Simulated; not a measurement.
# Cd2Br6Cs2, PBE: a self-consistent calculation at fixed positions

Program: an electronic-structure code (development build), plane waves with its own PAW datasets. The cell is a known structure type with other elements put in, at an estimated volume. It was generated, and needn't be a real material.

## Input

Lengths are in Å, energies in eV and positions fractional. Keys for the starting density, mixing and convergence are left out.

```yaml
crystal:
  lattice:
    - [3.9273, 6.802282, 0.0]
    - [-3.9273, 6.802282, 0.0]
    - [0.0, 0.0, 6.721468]
  atoms:
    - { symbol: Cd, position: [0.0, 0.0, 0.0] }
    - { symbol: Cd, position: [0.0, 0.0, 0.5] }
    - { symbol: Br, position: [0.153, 0.153, 0.25] }
    - { symbol: Br, position: [0.847, 0.306, 0.75] }
    - { symbol: Br, position: [0.694, 0.153, 0.25] }
    - { symbol: Br, position: [0.847, 0.847, 0.75] }
    - { symbol: Br, position: [0.153, 0.694, 0.25] }
    - { symbol: Br, position: [0.306, 0.847, 0.75] }
    - { symbol: Cs, position: [0.3333, 0.3334, 0.75] }
    - { symbol: Cs, position: [0.6666, 0.6667, 0.25] }
kpoints:
  mp_grid: { grid: [3, 3, 3], shift: [0.0, 0.0, 0.0] }
magnetization:
  spin_polarized: false
scf:
  occupations: { method: cold, width: 0.0694 }
  lower_state_search: "off"
hamiltonian:
  pseudopotentials: { kind: paw }
  xc: pbe
basis:
  ecutwfc: 420
```

## Result

- Free energy: -44561.7731 eV per cell, -4456.1773 eV per atom (its zero depends on the PAW datasets)
- Energy extrapolated to zero smearing: -44561.7731 eV per cell
- Valence electrons: 100
- k-points at the start of the run: 8
- Spin: not polarised

Electrons near each atom are the smooth valence density's integral over a sphere (radii in Å: Cd 1.40, Br 1.40, Cs 1.40). The spheres may overlap, only waves up to 11 Å⁻¹ are summed, and the values aren't ionic charges.

| Atom | Electrons |
|---|---|
| Cd 1 | 18.75 |
| Cd 2 | 18.75 |
| Br 3 | 6.13 |
| Br 4 | 6.13 |
| Br 5 | 6.13 |
| Br 6 | 6.13 |
| Br 7 | 6.13 |
| Br 8 | 6.13 |
| Cs 9 | 6.67 |
| Cs 10 | 6.67 |

Long-wave Fourier components of the smooth valence density, as its integral over the cell times exp(-iG·r), in electrons:

| h k l | d, Å | Re | Im |
|---|---|---|---|
| 0 1 0 | 6.802 | 39.0 | 0.00 |
| 1 0 0 | 6.802 | 39.0 | 0.00 |
| 1 1 0 | 6.802 | 39.0 | 0.00 |
| 0 1 1 | 4.781 | 2.54 | 0.00 |
| 0 1 -1 | 4.781 | -2.54 | 0.00 |
| 1 0 1 | 4.781 | 2.54 | 0.00 |
| 1 0 -1 | 4.781 | -2.54 | 0.00 |
| 1 1 1 | 4.781 | -2.55 | 0.00 |
| 1 1 -1 | 4.781 | 2.55 | 0.00 |
| 1 -1 0 | 3.927 | 32.1 | 0.01 |
| 1 2 0 | 3.927 | 32.1 | 0.00 |
| 2 1 0 | 3.927 | 32.1 | 0.00 |
| 0 2 0 | 3.401 | 14.9 | 0.00 |
| 2 0 0 | 3.401 | 14.9 | 0.00 |

This state isn't known to be the ground state.
